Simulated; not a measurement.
# Nb2Li2, ωPBEh: a self-consistent calculation at fixed positions

Program: an electronic-structure code (development build), plane waves with its own PAW datasets. The cell is a known structure type with other elements put in, at an estimated volume. It was generated, and needn't be a real material.

## Input

Lengths are in Å, energies in eV and positions fractional. Keys for the starting density, mixing and convergence are left out.

```yaml
crystal:
  lattice:
    - [0.0, 3.09525434, 0.0]
    - [3.09525434, 0.0, 0.0]
    - [1.54762667, 1.54762667, -5.29684118]
  atoms:
    - { symbol: Nb, position: [0.0, 0.0, 0.0] }
    - { symbol: Nb, position: [0.75, 0.25, 0.5] }
    - { symbol: Li, position: [0.5, 0.5, 0.0] }
    - { symbol: Li, position: [0.25, 0.75, 0.5] }
kpoints:
  mp_grid: { grid: [4, 4, 2], shift: [0, 0, 0] }
magnetization:
  spin_polarized: false
scf:
  occupations: { method: fermi_dirac }
hamiltonian:
  pseudopotentials: { kind: paw }
  xc: wpbeh
basis:
  ecutwfc: 420
```

## Result

The hybrid ran on the mesh above. Its free energy and density were then corrected to a 6×6×4 mesh, by adding the change that a PBE run showed between the two meshes.

- Free energy: -9508.1485 eV per cell, -2377.0371 eV per atom (its zero depends on the PAW datasets)
- Valence electrons: 32
- k-points at the start of the run: 14
- Spin: not polarised

Electrons near each atom are the smooth valence density's integral over a sphere (radii in Å: Nb 1.40, Li 1.40). The spheres may overlap, only waves up to 11 Å⁻¹ are summed, and the values aren't ionic charges.

| Atom | Electrons |
|---|---|
| Nb 1 | 11.50 |
| Nb 2 | 11.50 |
| Li 3 | 4.56 |
| Li 4 | 4.56 |

Long-wave Fourier components of the smooth valence density, as its integral over the cell times exp(-iG·r), in electrons:

| h k l | d, Å | Re | Im |
|---|---|---|---|
| 0 1 0 | 2.971 | 4.76 | -4.76 |
| 1 0 0 | 2.971 | 4.76 | 4.76 |
| 0 1 1 | 2.971 | 4.77 | 4.77 |
| 1 0 1 | 2.971 | 4.77 | -4.77 |
| 0 0 2 | 2.648 | 15.2 | 0.00 |
| 0 1 2 | 2.328 | 3.14 | -3.14 |
| 1 0 2 | 2.328 | 3.14 | 3.14 |
| 0 1 -1 | 2.328 | 3.15 | 3.15 |
| 1 0 -1 | 2.328 | 3.15 | -3.15 |
| 1 -1 1 | 2.023 | 10.4 | 0.00 |
| 1 -1 -1 | 2.023 | 10.4 | 0.00 |
| 1 1 2 | 2.023 | 10.4 | 0.00 |
| 1 1 0 | 2.023 | 10.4 | 0.00 |
| 1 0 3 | 1.748 | 1.59 | -1.59 |

This state isn't known to be the ground state.
